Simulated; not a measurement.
# W, PBE: a self-consistent calculation at fixed positions

Program: an electronic-structure code (development build), plane waves with its own PAW datasets. The cell is a known structure type with other elements put in, at an estimated volume. It was generated, and needn't be a real material.

## Input

Lengths are in Å, energies in eV and positions fractional. Keys for the starting density, mixing and convergence are left out.

```yaml
crystal:
  lattice:
    - [-1.703428, 1.703428, 1.405274]
    - [1.703428, -1.703428, 1.405274]
    - [1.703428, 1.703428, -1.405274]
  atoms:
    - { symbol: W, position: [0.0, 0.0, 0.0] }
kpoints:
  mp_grid: { grid: [8, 8, 7], shift: [0.0, 0.0, 0.0] }
magnetization:
  spin_polarized: false
scf:
  occupations: { method: fermi_dirac, width: 0.0473 }
  lower_state_search: "off"
hamiltonian:
  pseudopotentials: { kind: paw }
  xc: pbe
basis:
  ecutwfc: 420
```

## Result

- Free energy: -10384.4672 eV per cell, -10384.4672 eV per atom (its zero depends on the PAW datasets)
- Energy extrapolated to zero smearing: -10384.4647 eV per cell
- Valence electrons: 14
- k-points at the start of the run: 129
- Spin: not polarised

Electrons near each atom are the smooth valence density's integral over a sphere (radii in Å: W 1.40). The spheres may overlap, only waves up to 11 Å⁻¹ are summed, and the values aren't ionic charges.

| Atom | Electrons |
|---|---|
| W 1 | 12.63 |

Long-wave Fourier components of the smooth valence density, as its integral over the cell times exp(-iG·r), in electrons:

| h k l | d, Å | Re | Im |
|---|---|---|---|
| 0 0 1 | 2.409 | 5.44 | 0.00 |
| 1 -1 0 | 2.409 | 5.42 | 0.00 |
| 0 1 0 | 2.168 | 4.49 | 0.00 |
| 0 1 -1 | 2.168 | 4.49 | 0.00 |
| 1 0 0 | 2.168 | 4.49 | 0.00 |
| 1 0 -1 | 2.168 | 4.49 | 0.00 |
| 1 -1 1 | 1.703 | 2.66 | 0.00 |
| 1 -1 -1 | 1.703 | 2.66 | 0.00 |
| 1 1 -1 | 1.405 | 1.42 | 0.00 |
| 0 1 1 | 1.339 | 1.21 | 0.00 |
| 0 1 -2 | 1.339 | 1.21 | 0.00 |
| 1 0 1 | 1.339 | 1.21 | 0.00 |
| 1 0 -2 | 1.339 | 1.21 | 0.00 |
| 1 -2 0 | 1.339 | 1.21 | 0.00 |

This state isn't known to be the ground state.
